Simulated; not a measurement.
# La2SiBaO6, PBE: a self-consistent calculation at fixed positions

Program: an electronic-structure code (development build), plane waves with its own PAW datasets. The cell is a known structure type with other elements put in, at an estimated volume. It was generated, and needn't be a real material.

## Input

Lengths are in Å, energies in eV and positions fractional. Keys for the starting density, mixing and convergence are left out.

```yaml
crystal:
  lattice:
    - [2.89558, 1.671762, 4.667774]
    - [-2.89558, 1.671762, 4.667774]
    - [0.0, -3.343524, 4.667774]
  atoms:
    - { symbol: La, position: [0.752, 0.752, 0.752] }
    - { symbol: Si, position: [0.503, 0.503, 0.503] }
    - { symbol: Ba, position: [0.0, 0.0, 0.0] }
    - { symbol: O, position: [0.69, 0.255, 0.789] }
    - { symbol: O, position: [0.789, 0.69, 0.255] }
    - { symbol: O, position: [0.255, 0.789, 0.69] }
    - { symbol: O, position: [0.208, 0.324, 0.735] }
    - { symbol: O, position: [0.735, 0.208, 0.324] }
    - { symbol: O, position: [0.324, 0.735, 0.208] }
    - { symbol: La, position: [0.248, 0.248, 0.248] }
kpoints:
  mp_grid: { grid: [4, 4, 4], shift: [0.5, 0.5, 0.5] }
magnetization:
  spin_polarized: false
scf:
  occupations: { method: fermi_dirac }
  lower_state_search: "off"
hamiltonian:
  pseudopotentials: { kind: paw }
  xc: pbe
basis:
  ecutwfc: 420
```

## Result

- Free energy: -22497.9179 eV per cell, -2249.7918 eV per atom (its zero depends on the PAW datasets)
- Energy extrapolated to zero smearing: -22497.9178 eV per cell
- Valence electrons: 72
- k-points at the start of the run: 12
- Spin: not polarised

Electrons near each atom are the smooth valence density's integral over a sphere (radii in Å: La 1.40, Si 1.40, Ba 1.40, O 0.95). The spheres may overlap, only waves up to 11 Å⁻¹ are summed, and the values aren't ionic charges.

| Atom | Electrons |
|---|---|
| La 1 | 8.08 |
| Si 2 | 4.35 |
| Ba 3 | 8.32 |
| O 4 | 5.72 |
| O 5 | 5.72 |
| O 6 | 5.72 |
| O 7 | 5.71 |
| O 8 | 5.71 |
| O 9 | 5.71 |
| La 10 | 8.05 |

Long-wave Fourier components of the smooth valence density, as its integral over the cell times exp(-iG·r), in electrons:

| h k l | d, Å | Re | Im |
|---|---|---|---|
| 0 0 1 | 4.722 | 2.03 | 0.24 |
| 0 1 0 | 4.722 | 2.03 | 0.24 |
| 1 0 0 | 4.722 | 2.03 | 0.24 |
| 1 1 1 | 4.668 | 0.31 | 0.07 |
| 1 1 0 | 4.077 | 4.89 | 0.57 |
| 0 1 1 | 4.077 | 4.89 | 0.57 |
| 1 0 1 | 4.077 | 4.89 | 0.57 |
| 0 1 -1 | 2.896 | 2.05 | 0.77 |
| 1 0 -1 | 2.896 | 2.05 | -0.77 |
| 1 -1 0 | 2.896 | 2.05 | 0.77 |
| 1 1 2 | 2.871 | 3.98 | 0.48 |
| 1 2 1 | 2.871 | 3.98 | 0.48 |
| 2 1 1 | 2.871 | 3.98 | 0.48 |
| 1 1 -1 | 2.468 | 2.96 | -0.65 |

This state isn't known to be the ground state.
